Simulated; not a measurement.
# BeNi, r2SCAN: a self-consistent calculation at fixed positions

Program: an electronic-structure code (development build), plane waves with its own PAW datasets. The cell is a crystal's, with a point defect. It was generated, and needn't be a real material.

## Input

Lengths are in Å, energies in eV and positions fractional. Keys for the starting density, mixing and convergence are left out.

```yaml
crystal:
  lattice:
    - [2.642202, -0.003093, -0.006319]
    - [-0.003093, 2.604684, 0.016789]
    - [-0.006319, 0.016789, 2.629053]
  atoms:
    - { symbol: Be, position: [0.90771, 0.054835, 0.961368] }
    - { symbol: Ni, position: [0.497828, 0.460216, 0.500214] }
kpoints:
  mp_grid: { grid: [7, 7, 7], shift: [0.5, 0.0, 0.5] }
magnetization:
  spin_polarized: false
scf:
  occupations: { method: fermi_dirac, width: 0.1473 }
  lower_state_search: "off"
hamiltonian:
  pseudopotentials: { kind: paw }
  xc: r2scan
basis:
  ecutwfc: 500
```

## Result

- Free energy: -5939.1151 eV per cell, -2969.5575 eV per atom (its zero depends on the PAW datasets)
- Energy extrapolated to zero smearing: -5939.0915 eV per cell
- Valence electrons: 20
- k-points at the start of the run: 172
- Spin: not polarised

Electrons near each atom are the smooth valence density's integral over a sphere (radii in Å: Be 1.31, Ni 1.38). The spheres may overlap, only waves up to 11 Å⁻¹ are summed, and the values aren't ionic charges.

| Atom | Electrons |
|---|---|
| Be 1 | 2.71 |
| Ni 2 | 18.23 |

Long-wave Fourier components of the smooth valence density, as its integral over the cell times exp(-iG·r), in electrons:

| h k l | d, Å | Re | Im |
|---|---|---|---|
| 1 0 0 | 2.642 | -12.4 | 0.11 |
| 0 0 1 | 2.629 | -12.3 | 0.14 |
| 0 1 0 | 2.604 | -11.9 | -3.32 |
| 1 0 -1 | 1.868 | 9.83 | 0.15 |
| 0 1 1 | 1.862 | 9.50 | 2.41 |
| 1 0 1 | 1.859 | 9.75 | 0.12 |
| 1 -1 0 | 1.857 | 9.47 | -2.30 |
| 1 1 0 | 1.853 | 9.43 | 2.54 |
| 0 1 -1 | 1.839 | 9.35 | 2.41 |
| 1 -1 -1 | 1.526 | -7.84 | 1.82 |
| 1 1 1 | 1.518 | -7.74 | -2.09 |
| 1 1 -1 | 1.510 | -7.69 | -2.07 |
| 1 -1 1 | 1.508 | -7.71 | 1.77 |
| 2 0 0 | 1.321 | 6.54 | 0.13 |

This state isn't known to be the ground state.
